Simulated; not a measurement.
# Ca4Cd2As4, a composed functional: a self-consistent calculation at fixed positions

Program: an electronic-structure code (development build), plane waves with its own PAW datasets. The cell is a known structure type with other elements put in, then strained and with its atoms displaced. It was generated, and needn't be a real material.

## Input

Lengths are in Å, energies in eV and positions fractional. Keys for the starting density, mixing and convergence are left out.

```yaml
crystal:
  lattice:
    - [4.216499, -0.003368, -0.012098]
    - [2.114652, -8.123629, 0.039897]
    - [0.020649, 0.041252, -7.348497]
  atoms:
    - { symbol: Ca, position: [0.300818, 0.397994, 0.365681] }
    - { symbol: Ca, position: [0.735888, 0.583007, 0.913744] }
    - { symbol: Ca, position: [0.551242, 0.055199, 0.74445] }
    - { symbol: Ca, position: [0.526278, 0.920527, 0.211196] }
    - { symbol: Cd, position: [0.103421, 0.7944, 0.570352] }
    - { symbol: Cd, position: [0.905722, 0.167304, 0.058124] }
    - { symbol: As, position: [0.057512, 0.883415, 0.925075] }
    - { symbol: As, position: [0.889289, 0.105992, 0.419636] }
    - { symbol: As, position: [0.280464, 0.345911, 0.975159] }
    - { symbol: As, position: [0.641771, 0.648642, 0.497564] }
kpoints:
  mp_grid: { grid: [3, 1, 2], shift: [0, 0, 0] }
magnetization:
  spin_polarized: false
scf:
  occupations: { method: fermi_dirac }
hamiltonian:
  pseudopotentials: { kind: paw }
  xc:
    exchange: hjs_pbesol
    correlation: pbesol
    exx: { coeff: 0.239, omega: 0.283 }
basis:
  ecutwfc: 420
```

## Result

The hybrid ran on the mesh above. Its free energy and density were then corrected to a 5×3×3 mesh, by adding the change that a PBEsol run showed between the two meshes.

- Free energy: -42926.8803 eV per cell, -4292.6880 eV per atom (its zero depends on the PAW datasets)
- Valence electrons: 140
- k-points at the start of the run: 4
- Spin: not polarised

Electrons near each atom are the smooth valence density's integral over a sphere (radii in Å: Ca 1.40, Cd 1.40, As 1.40). The spheres may overlap, only waves up to 11 Å⁻¹ are summed, and the values aren't ionic charges.

| Atom | Electrons |
|---|---|
| Ca 1 | 8.36 |
| Ca 2 | 8.40 |
| Ca 3 | 8.55 |
| Ca 4 | 8.47 |
| Cd 5 | 19.01 |
| Cd 6 | 19.00 |
| As 7 | 14.32 |
| As 8 | 14.15 |
| As 9 | 14.26 |
| As 10 | 14.28 |

Long-wave Fourier components of the smooth valence density, as its integral over the cell times exp(-iG·r), in electrons:

| h k l | d, Å | Re | Im |
|---|---|---|---|
| 0 1 0 | 8.122 | 21.1 | 2.50 |
| 0 0 1 | 7.348 | 4.02 | 1.07 |
| 0 1 -1 | 5.480 | 21.5 | -27.3 |
| 0 1 1 | 5.418 | -14.2 | -28.8 |
| 1 1 0 | 4.083 | 21.6 | 6.48 |
| 1 0 0 | 4.080 | 20.2 | 3.95 |
| 0 2 0 | 4.061 | -10.6 | -3.14 |
| 0 0 2 | 3.674 | 46.0 | 9.77 |
| 1 0 1 | 3.579 | 12.3 | -1.83 |
| 1 1 1 | 3.573 | -13.8 | -2.07 |
| 0 2 -1 | 3.571 | 8.15 | 16.6 |
| 1 1 -1 | 3.565 | 1.71 | -0.93 |
| 1 0 -1 | 3.554 | 2.04 | -6.45 |
| 0 2 1 | 3.537 | 1.10 | 12.1 |

This state isn't known to be the ground state.
